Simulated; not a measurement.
# Rh4As8, r2SCAN: a self-consistent calculation at fixed positions

Program: an electronic-structure code (development build), plane waves with its own PAW datasets. The cell is a known structure type with other elements put in, then strained and with its atoms displaced. It was generated, and needn't be a real material.

## Input

Lengths are in Å, energies in eV and positions fractional. Keys for the starting density, mixing and convergence are left out.

```yaml
crystal:
  lattice:
    - [5.686852, -0.115769, -0.078575]
    - [-0.115769, 6.015273, 0.079811]
    - [-0.078575, 0.079811, 5.729934]
  atoms:
    - { symbol: Rh, position: [0.987458, 0.998809, 0.029544] }
    - { symbol: Rh, position: [0.508331, 0.002908, 0.506414] }
    - { symbol: Rh, position: [0.487953, 0.506908, 0.999329] }
    - { symbol: Rh, position: [0.987054, 0.498192, 0.518941] }
    - { symbol: As, position: [0.344316, 0.394028, 0.394107] }
    - { symbol: As, position: [0.110819, 0.619805, 0.885157] }
    - { symbol: As, position: [0.865941, 0.102246, 0.631923] }
    - { symbol: As, position: [0.601127, 0.871759, 0.097219] }
    - { symbol: As, position: [0.611235, 0.622913, 0.622025] }
    - { symbol: As, position: [0.893918, 0.388242, 0.126134] }
    - { symbol: As, position: [0.111377, 0.856085, 0.376116] }
    - { symbol: As, position: [0.399923, 0.111568, 0.862116] }
kpoints:
  mp_grid: { grid: [3, 3, 3], shift: [0.0, 0.5, 0.0] }
magnetization:
  spin_polarized: false
scf:
  occupations: { method: fermi_dirac }
  lower_state_search: "off"
hamiltonian:
  pseudopotentials: { kind: paw }
  xc: r2scan
basis:
  ecutwfc: 500
```

## Result

- Free energy: -64580.6626 eV per cell, -5381.7219 eV per atom (its zero depends on the PAW datasets)
- Energy extrapolated to zero smearing: -64580.5595 eV per cell
- Valence electrons: 188
- k-points at the start of the run: 14
- Spin: not polarised

Electrons near each atom are the smooth valence density's integral over a sphere (radii in Å: Rh 1.40, As 1.40). The spheres may overlap, only waves up to 11 Å⁻¹ are summed, and the values aren't ionic charges.

| Atom | Electrons |
|---|---|
| Rh 1 | 16.74 |
| Rh 2 | 16.84 |
| Rh 3 | 16.75 |
| Rh 4 | 16.92 |
| As 5 | 14.37 |
| As 6 | 14.54 |
| As 7 | 14.45 |
| As 8 | 14.53 |
| As 9 | 14.44 |
| As 10 | 14.38 |
| As 11 | 14.45 |
| As 12 | 14.46 |

Long-wave Fourier components of the smooth valence density, as the integral over the cell of the density times exp(-iG·r), in electrons:

| h k l | d, Å | Re | Im |
|---|---|---|---|
| 0 1 0 | 6.010 | -1.62 | 5.40 |
| 0 0 1 | 5.727 | 0.20 | 2.96 |
| 1 0 0 | 5.682 | 0.56 | 0.70 |
| 1 -1 0 | 4.212 | -4.41 | 6.57 |
| 0 1 1 | 4.202 | 2.75 | 2.92 |
| 0 1 -1 | 4.092 | -0.22 | 0.66 |
| 1 0 -1 | 4.089 | 2.72 | 7.31 |
| 1 1 0 | 4.051 | -3.71 | 5.02 |
| 1 0 1 | 3.981 | -4.32 | -5.93 |
| 1 -1 -1 | 3.457 | 11.1 | 4.29 |
| 1 -1 1 | 3.333 | 12.7 | -0.87 |
| 1 1 -1 | 3.309 | 15.2 | 1.30 |
| 1 1 1 | 3.305 | 11.4 | -6.21 |
| 0 2 0 | 3.005 | 49.8 | -1.07 |

This state isn't known to be the ground state.
